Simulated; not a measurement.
# Cr2F6, PBE +U: a self-consistent calculation at fixed positions

Program: an electronic-structure code (development build), plane waves with its own PAW datasets. The cell matches entry 2102658 of the Crystallography Open Database, at 1.029 times its volume per atom.

## Input

Lengths are in Å, energies in eV and positions fractional. Keys for the starting density, mixing and convergence are left out.

```yaml
crystal:
  lattice:
    - [2.34153531, 1.351883, 4.43314597]
    - [-2.34153531, 1.351883, 4.43314597]
    - [0.0, -2.7037761, 4.43314597]
  atoms:
    - { symbol: Cr, position: [0.0, 0.0, 0.0] }
    - { symbol: Cr, position: [0.5, 0.5, 0.5] }
    - { symbol: F, position: [0.91, 0.59, 0.25] }
    - { symbol: F, position: [0.25, 0.91, 0.59] }
    - { symbol: F, position: [0.59, 0.25, 0.91] }
    - { symbol: F, position: [0.09, 0.41, 0.75] }
    - { symbol: F, position: [0.75, 0.09, 0.41] }
    - { symbol: F, position: [0.41, 0.75, 0.09] }
kpoints:
  mp_grid: { grid: [5, 5, 5], shift: [0.5, 0.5, 0.5] }
magnetization:
  spin_polarized: true
scf:
  occupations: { method: fermi_dirac }
hamiltonian:
  pseudopotentials: { kind: paw }
  xc: pbe
  hubbard:
    projectors: all-electron-ortho-atomic
    sites: [{ species: Cr, l: d, u: 7.15, j: 0.81 }]
basis:
  ecutwfc: 420
```

## Result

- Free energy: -11604.2126 eV per cell, -1450.5266 eV per atom (its zero depends on the PAW datasets)
- Energy extrapolated to zero smearing: -11604.2126 eV per cell
- Valence electrons: 70
- k-points at the start of the run: 63 (the crystal's symmetry wasn't imposed)
- Spin: collinear
- Total spin moment of the cell: about -6.0 μB

Electrons near each atom are the smooth valence density's integral over a sphere (radii in Å: Cr 1.40, F 0.96). The spheres may overlap, only waves up to 11 Å⁻¹ are summed, and the values aren't ionic charges. The spin moments are the program's own, from other spheres that don't overlap.

| Atom | Electrons | Spin moment, μB |
|---|---|---|
| Cr 1 | 14.25 | -2.38 |
| Cr 2 | 14.25 | -2.38 |
| F 3 | 6.79 | -0.01 |
| F 4 | 6.79 | -0.01 |
| F 5 | 6.79 | -0.01 |
| F 6 | 6.79 | -0.01 |
| F 7 | 6.79 | -0.01 |
| F 8 | 6.79 | -0.01 |

Long-wave Fourier components of the smooth valence density, as its integral over the cell times exp(-iG·r), in electrons:

| h k l | d, Å | Re | Im |
|---|---|---|---|
| 0 1 1 | 3.462 | 20.6 | 0.00 |
| 1 0 1 | 3.462 | 20.6 | 0.00 |
| 1 1 0 | 3.462 | 20.6 | 0.00 |
| 1 1 2 | 2.571 | 15.7 | 0.00 |
| 1 2 1 | 2.571 | 15.7 | 0.00 |
| 2 1 1 | 2.571 | 15.7 | 0.00 |
| 0 1 -1 | 2.341 | 1.43 | 0.00 |
| 1 0 -1 | 2.341 | 1.43 | 0.00 |
| 1 -1 0 | 2.341 | 1.43 | 0.00 |
| 2 2 2 | 2.217 | -12.0 | 0.00 |
| 0 1 2 | 2.071 | 21.5 | 0.00 |
| 1 0 2 | 2.071 | -21.5 | 0.00 |
| 0 2 1 | 2.071 | -21.5 | 0.00 |
| 2 0 1 | 2.071 | 21.5 | 0.00 |

This state isn't known to be the ground state.
